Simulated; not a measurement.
# Bi4FeSe7, a composed functional: a self-consistent calculation at fixed positions

Program: an electronic-structure code (development build), plane waves with its own PAW datasets. The cell is a known structure type with other elements put in, at an estimated volume. It was generated, and needn't be a real material.

## Input

Lengths are in Å, energies in eV and positions fractional. Keys for the starting density, mixing and convergence are left out.

```yaml
crystal:
  lattice:
    - [0.0, 4.092328, 0.0]
    - [6.580879, -2.046164, 0.0]
    - [3.027851, 0.0, -11.809821]
  atoms:
    - { symbol: Bi, position: [0.12117, 0.24234, 0.07517] }
    - { symbol: Bi, position: [0.87883, 0.75766, 0.92483] }
    - { symbol: Bi, position: [0.32044, 0.64088, 0.33851] }
    - { symbol: Bi, position: [0.67956, 0.35912, 0.66149] }
    - { symbol: Fe, position: [0.0, 0.0, 0.5] }
    - { symbol: Se, position: [0.9703, 0.9406, 0.3067] }
    - { symbol: Se, position: [0.0297, 0.0594, 0.6933] }
    - { symbol: Se, position: [0.2552, 0.5104, 0.8564] }
    - { symbol: Se, position: [0.7448, 0.4896, 0.1436] }
    - { symbol: Se, position: [0.3536, 0.7072, 0.5475] }
    - { symbol: Se, position: [0.6464, 0.2928, 0.4525] }
    - { symbol: Se, position: [0.5, 0.0, 0.0] }
kpoints:
  mp_grid: { grid: [5, 3, 2], shift: [0.5, 0.5, 0.0] }
magnetization:
  spin_polarized: false
scf:
  occupations: { method: fermi_dirac, width: 0.0206 }
  lower_state_search: "off"
hamiltonian:
  pseudopotentials: { kind: paw }
  xc: { exchange: { rpbe: 0.19, b88: 0.81 }, correlation: lda }
basis:
  ecutwfc: 420
```

## Result

- Free energy: -93275.5824 eV per cell, -7772.9652 eV per atom (its zero depends on the PAW datasets)
- Energy extrapolated to zero smearing: -93275.5824 eV per cell
- Valence electrons: 188
- k-points at the start of the run: 16
- Spin: not polarised

Electrons near each atom are the smooth valence density's integral over a sphere (radii in Å: Bi 1.40, Fe 1.40, Se 1.40). The spheres may overlap, only waves up to 11 Å⁻¹ are summed, and the values aren't ionic charges.

| Atom | Electrons |
|---|---|
| Bi 1 | 12.71 |
| Bi 2 | 12.71 |
| Bi 3 | 12.72 |
| Bi 4 | 12.72 |
| Fe 5 | 15.33 |
| Se 6 | 15.08 |
| Se 7 | 15.08 |
| Se 8 | 15.04 |
| Se 9 | 15.04 |
| Se 10 | 15.03 |
| Se 11 | 15.03 |
| Se 12 | 15.08 |

Long-wave Fourier components of the smooth valence density, as its integral over the cell times exp(-iG·r), in electrons:

| h k l | d, Å | Re | Im |
|---|---|---|---|
| 0 0 1 | 11.810 | -11.0 | 0.00 |
| 0 1 0 | 6.375 | 4.84 | 0.00 |
| 0 1 1 | 6.302 | -5.38 | 0.00 |
| 0 0 2 | 5.905 | 27.8 | 0.00 |
| 0 1 -1 | 5.105 | -15.5 | 0.00 |
| 0 1 2 | 4.994 | -11.9 | 0.00 |
| 0 0 3 | 3.937 | 5.83 | 0.00 |
| 1 0 0 | 3.897 | 14.8 | 0.00 |
| 1 -1 0 | 3.897 | 14.8 | 0.00 |
| 0 1 -2 | 3.878 | 37.7 | 0.00 |
| 0 1 3 | 3.797 | -6.80 | 0.00 |
| 1 0 1 | 3.787 | 5.62 | 0.00 |
| 1 -1 -1 | 3.787 | 5.62 | 0.00 |
| 1 0 -1 | 3.619 | -12.1 | 0.00 |

This state isn't known to be the ground state.
